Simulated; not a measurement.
# Pb2Se4Tl2, a composed functional: a self-consistent calculation at fixed positions

Program: an electronic-structure code (development build), plane waves with its own PAW datasets. The cell is a known structure type with other elements put in, then strained and with its atoms displaced. It was generated, and needn't be a real material.

## Input

Lengths are in Å, energies in eV and positions fractional. Keys for the starting density, mixing and convergence are left out.

```yaml
crystal:
  lattice:
    - [-4.191849, 4.186237, 3.405437]
    - [4.177428, -4.290962, 3.512011]
    - [3.835553, 3.934666, -3.529029]
  atoms:
    - { symbol: Pb, position: [0.749634, 0.246626, 0.509515] }
    - { symbol: Pb, position: [0.252156, 0.749115, 0.502624] }
    - { symbol: Se, position: [0.677868, 0.175359, 0.852289] }
    - { symbol: Se, position: [0.178347, 0.332173, 0.502413] }
    - { symbol: Se, position: [0.32855, 0.826208, 0.165627] }
    - { symbol: Se, position: [0.817683, 0.666014, 0.50157] }
    - { symbol: Tl, position: [0.25543, 0.255763, 0.00868] }
    - { symbol: Tl, position: [0.751583, 0.745485, 0.993014] }
kpoints:
  mp_grid: { grid: [2, 2, 2], shift: [0, 0, 0] }
magnetization:
  spin_polarized: false
scf:
  occupations: { method: fermi_dirac }
hamiltonian:
  pseudopotentials: { kind: paw }
  xc: { preset: r2scan0, exx: 0.185 }
basis:
  ecutwfc: 500
```

## Result

The hybrid ran on the mesh above. Its free energy and density were then corrected to a 4×4×4 mesh, by adding the change that an r2SCAN run showed between the two meshes.

- Free energy: -68662.9867 eV per cell, -8582.8733 eV per atom (its zero depends on the PAW datasets)
- Valence electrons: 118
- k-points at the start of the run: 8
- Spin: not polarised

Electrons near each atom are the smooth valence density's integral over a sphere (radii in Å: Pb 1.40, Se 1.40, Tl 1.40). The spheres may overlap, only waves up to 11 Å⁻¹ are summed, and the values aren't ionic charges.

| Atom | Electrons |
|---|---|
| Pb 1 | 12.19 |
| Pb 2 | 12.18 |
| Se 3 | 15.12 |
| Se 4 | 15.01 |
| Se 5 | 15.15 |
| Se 6 | 14.99 |
| Tl 7 | 11.16 |
| Tl 8 | 11.15 |

Long-wave Fourier components of the smooth valence density, as its integral over the cell times exp(-iG·r), in electrons:

| h k l | d, Å | Re | Im |
|---|---|---|---|
| 1 -1 0 | 5.955 | -13.8 | 0.59 |
| 0 0 1 | 5.451 | -14.1 | 0.22 |
| 0 1 -1 | 5.339 | -0.03 | -0.48 |
| 1 0 -1 | 5.245 | 3.09 | 0.20 |
| 0 1 0 | 5.213 | -1.68 | -0.14 |
| 1 0 0 | 5.180 | -1.27 | 0.42 |
| 1 -1 1 | 4.047 | 7.97 | -0.40 |
| 1 -1 -1 | 3.995 | 7.94 | -0.71 |
| 1 1 -1 | 3.458 | 14.7 | 1.01 |
| 1 -2 1 | 3.329 | 35.0 | -1.05 |
| 1 -2 0 | 3.284 | -34.5 | 0.10 |
| 2 -1 -1 | 3.261 | -33.6 | -0.99 |
| 2 -1 0 | 3.259 | 33.4 | 0.06 |
| 0 1 -2 | 3.152 | -31.7 | -2.68 |

This state isn't known to be the ground state.
